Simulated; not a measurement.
# MnS, PBE: a self-consistent calculation at fixed positions

Program: an electronic-structure code (development build), plane waves with its own PAW datasets. The cell is strained, with displaced atoms. It was generated, and needn't be a real material.

## Input

Lengths are in Å, energies in eV and positions fractional. Keys for the starting density, mixing and convergence are left out.

```yaml
crystal:
  lattice:
    - [-0.077833, 2.671549, 2.567783]
    - [2.671467, -0.034789, 2.52474]
    - [2.59963, 2.556668, 0.037048]
  atoms:
    - { symbol: Mn, position: [0.013281, 0.02106, 0.112349] }
    - { symbol: S, position: [0.412345, 0.537091, 0.694264] }
kpoints:
  mp_grid: { grid: [6, 6, 6], shift: [0.0, 0.5, 0.5] }
magnetization:
  spin_polarized: false
scf:
  occupations: { method: fermi_dirac }
  lower_state_search: "off"
hamiltonian:
  pseudopotentials: { kind: paw }
  xc: pbe
basis:
  ecutwfc: 420
```

## Result

- Free energy: -4799.9843 eV per cell, -2399.9921 eV per atom (its zero depends on the PAW datasets)
- Energy extrapolated to zero smearing: -4799.8830 eV per cell
- Valence electrons: 21
- k-points at the start of the run: 108
- Spin: not polarised

Electrons near each atom are the smooth valence density's integral over a sphere (radii in Å: Mn 1.40, S 1.32). The spheres may overlap, only waves up to 11 Å⁻¹ are summed, and the values aren't ionic charges.

| Atom | Electrons |
|---|---|
| Mn 1 | 14.19 |
| S 2 | 5.32 |

Long-wave Fourier components of the smooth valence density, as its integral over the cell times exp(-iG·r), in electrons:

| h k l | d, Å | Re | Im |
|---|---|---|---|
| 1 0 0 | 3.101 | 8.21 | -2.43 |
| 0 1 0 | 3.032 | 7.78 | -0.75 |
| 1 1 1 | 2.986 | 4.65 | -6.24 |
| 0 0 1 | 2.928 | 7.00 | -4.25 |
| 0 1 1 | 2.671 | 6.69 | -9.14 |
| 1 0 1 | 2.627 | 8.21 | -7.96 |
| 1 1 0 | 2.527 | 10.7 | -1.46 |
| 1 -1 0 | 1.928 | 7.73 | 0.80 |
| 2 1 1 | 1.850 | 4.18 | -6.04 |
| 1 0 -1 | 1.837 | 5.51 | 4.46 |
| 1 2 1 | 1.835 | 3.60 | -6.41 |
| 1 1 2 | 1.823 | -0.63 | -7.24 |
| 0 1 -1 | 1.794 | 5.86 | 3.98 |
| 1 -1 -1 | 1.631 | 4.37 | 3.95 |

This state isn't known to be the ground state.
